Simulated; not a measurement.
# Co2N4C2, r2SCAN: a self-consistent calculation at fixed positions

Program: an electronic-structure code (development build), plane waves with its own PAW datasets. The cell is strained, with displaced atoms. It was generated, and needn't be a real material. It carries a charge of -2 e.

## Input

Lengths are in Å, energies in eV and positions fractional. Keys for the starting density, mixing and convergence are left out.

```yaml
crystal:
  lattice:
    - [1.599367, 2.652232, 0.058362]
    - [-1.755088, 2.742138, 0.074179]
    - [-0.046229, 0.223647, 9.274426]
  atoms:
    - { symbol: Co, position: [0.008371, 0.021698, 0.507782] }
    - { symbol: Co, position: [0.013998, 0.982585, 0.00778] }
    - { symbol: "N", position: [0.634058, 0.714004, 0.382284] }
    - { symbol: "N", position: [0.383099, 0.336, 0.892874] }
    - { symbol: "N", position: [0.670293, 0.648238, 0.106579] }
    - { symbol: "N", position: [0.297868, 0.331897, 0.620269] }
    - { symbol: C, position: [0.68317, 0.633778, 0.257897] }
    - { symbol: C, position: [0.298111, 0.342391, 0.744665] }
kpoints:
  mp_grid: { grid: [6, 6, 2], shift: [0.0, 0.5, 0.5] }
magnetization:
  spin_polarized: false
scf:
  occupations: { method: fermi_dirac, width: 0.0225 }
  lower_state_search: "off"
hamiltonian:
  pseudopotentials: { kind: paw }
  xc: r2scan
total_charge: -2
basis:
  ecutwfc: 500
```

## Result

- Free energy: -12281.9980 eV per cell, -1535.2497 eV per atom (its zero depends on the PAW datasets)
- Energy extrapolated to zero smearing: -12281.9965 eV per cell
- Valence electrons: 64
- k-points at the start of the run: 36
- Spin: not polarised

Electrons near each atom are the smooth valence density's integral over a sphere (radii in Å: Co 1.39, N 1.02, C 1.06). The spheres may overlap, only waves up to 11 Å⁻¹ are summed, and the values aren't ionic charges.

| Atom | Electrons |
|---|---|
| Co 1 | 16.99 |
| Co 2 | 17.08 |
| N 3 | 5.52 |
| N 4 | 5.13 |
| N 5 | 5.17 |
| N 6 | 5.63 |
| C 7 | 5.07 |
| C 8 | 5.17 |

Long-wave Fourier components of the smooth valence density, as the integral over the cell of the density times exp(-iG·r), in electrons:

| h k l | d, Å | Re | Im |
|---|---|---|---|
| 0 0 1 | 9.266 | 0.19 | 0.07 |
| 0 0 2 | 4.633 | 26.1 | -2.78 |
| 0 0 3 | 3.089 | 1.85 | -0.11 |
| 0 1 0 | 2.918 | 16.1 | -0.39 |
| 0 1 1 | 2.810 | 9.76 | 2.38 |
| 1 0 0 | 2.776 | 15.9 | -1.84 |
| 0 1 -1 | 2.757 | -11.6 | 2.75 |
| 1 1 0 | 2.692 | 15.9 | -2.35 |
| 1 0 1 | 2.673 | 9.35 | 1.00 |
| 1 0 -1 | 2.646 | -10.8 | 0.06 |
| 1 1 1 | 2.619 | -8.14 | 2.64 |
| 1 1 -1 | 2.552 | 11.0 | 3.12 |
| 0 1 2 | 2.506 | 22.9 | -1.33 |
| 0 1 -2 | 2.433 | 24.4 | 1.23 |

This state isn't known to be the ground state. Spin polarisation was switched off, and a magnetic state may lie much lower.
